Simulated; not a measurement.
# Bi2O4ISm, PBE: a self-consistent calculation at fixed positions

Program: an electronic-structure code (development build), plane waves with its own PAW datasets. The cell matches entry 1526539 of the Crystallography Open Database, at 1.024 times its volume per atom.

## Input

Lengths are in Å, energies in eV and positions fractional. Keys for the starting density, mixing and convergence are left out.

```yaml
crystal:
  lattice:
    - [3.970025, 0.0, 0.0]
    - [0.0, 3.970025, 0.0]
    - [0.0, 0.0, 9.673301]
  atoms:
    - { symbol: Bi, position: [0.5, 0.5, 0.7386] }
    - { symbol: Bi, position: [0.5, 0.5, 0.2614] }
    - { symbol: O, position: [0.5, 0.0, 0.855] }
    - { symbol: O, position: [0.0, 0.5, 0.855] }
    - { symbol: O, position: [0.5, 0.0, 0.145] }
    - { symbol: O, position: [0.0, 0.5, 0.145] }
    - { symbol: I, position: [0.0, 0.0, 0.5] }
    - { symbol: Sm, position: [0.0, 0.0, 0.0] }
kpoints:
  mp_grid: { grid: [5, 5, 2], shift: [0.0, 0.0, 0.0] }
magnetization:
  spin_polarized: false
scf:
  occupations: { method: fermi_dirac }
  lower_state_search: "off"
hamiltonian:
  pseudopotentials: { kind: paw }
  xc: pbe
basis:
  ecutwfc: 420
```

## Result

- Free energy: -42820.4404 eV per cell, -5352.5550 eV per atom (its zero depends on the PAW datasets)
- Energy extrapolated to zero smearing: -42820.0861 eV per cell
- Valence electrons: 87
- k-points at the start of the run: 12
- Spin: not polarised

Electrons near each atom are the smooth valence density's integral over a sphere (radii in Å: Bi 1.40, O 0.95, I 1.40, Sm 1.40). The spheres may overlap, only waves up to 11 Å⁻¹ are summed, and the values aren't ionic charges.

| Atom | Electrons |
|---|---|
| Bi 1 | 12.66 |
| Bi 2 | 12.66 |
| O 3 | 5.65 |
| O 4 | 5.65 |
| O 5 | 5.65 |
| O 6 | 5.65 |
| I 7 | 15.12 |
| Sm 8 | 13.69 |

Long-wave Fourier components of the smooth valence density, as its integral over the cell times exp(-iG·r), in electrons:

| h k l | d, Å | Re | Im |
|---|---|---|---|
| 0 0 1 | 9.673 | 11.2 | 0.00 |
| 0 0 2 | 4.837 | -1.79 | 0.00 |
| 0 1 0 | 3.970 | 3.45 | 0.00 |
| 1 0 0 | 3.970 | 3.45 | 0.00 |
| 0 1 1 | 3.673 | -0.06 | 0.00 |
| 0 1 -1 | 3.673 | -0.06 | 0.00 |
| 1 0 1 | 3.673 | -0.06 | 0.00 |
| 1 0 -1 | 3.673 | -0.06 | 0.00 |
| 0 0 3 | 3.224 | -15.2 | 0.00 |
| 0 1 2 | 3.069 | 35.0 | 0.00 |
| 0 1 -2 | 3.069 | 35.0 | 0.00 |
| 1 0 2 | 3.069 | 35.0 | 0.00 |
| 1 0 -2 | 3.069 | 35.0 | 0.00 |
| 1 1 0 | 2.807 | 14.9 | 0.00 |

This state isn't known to be the ground state.
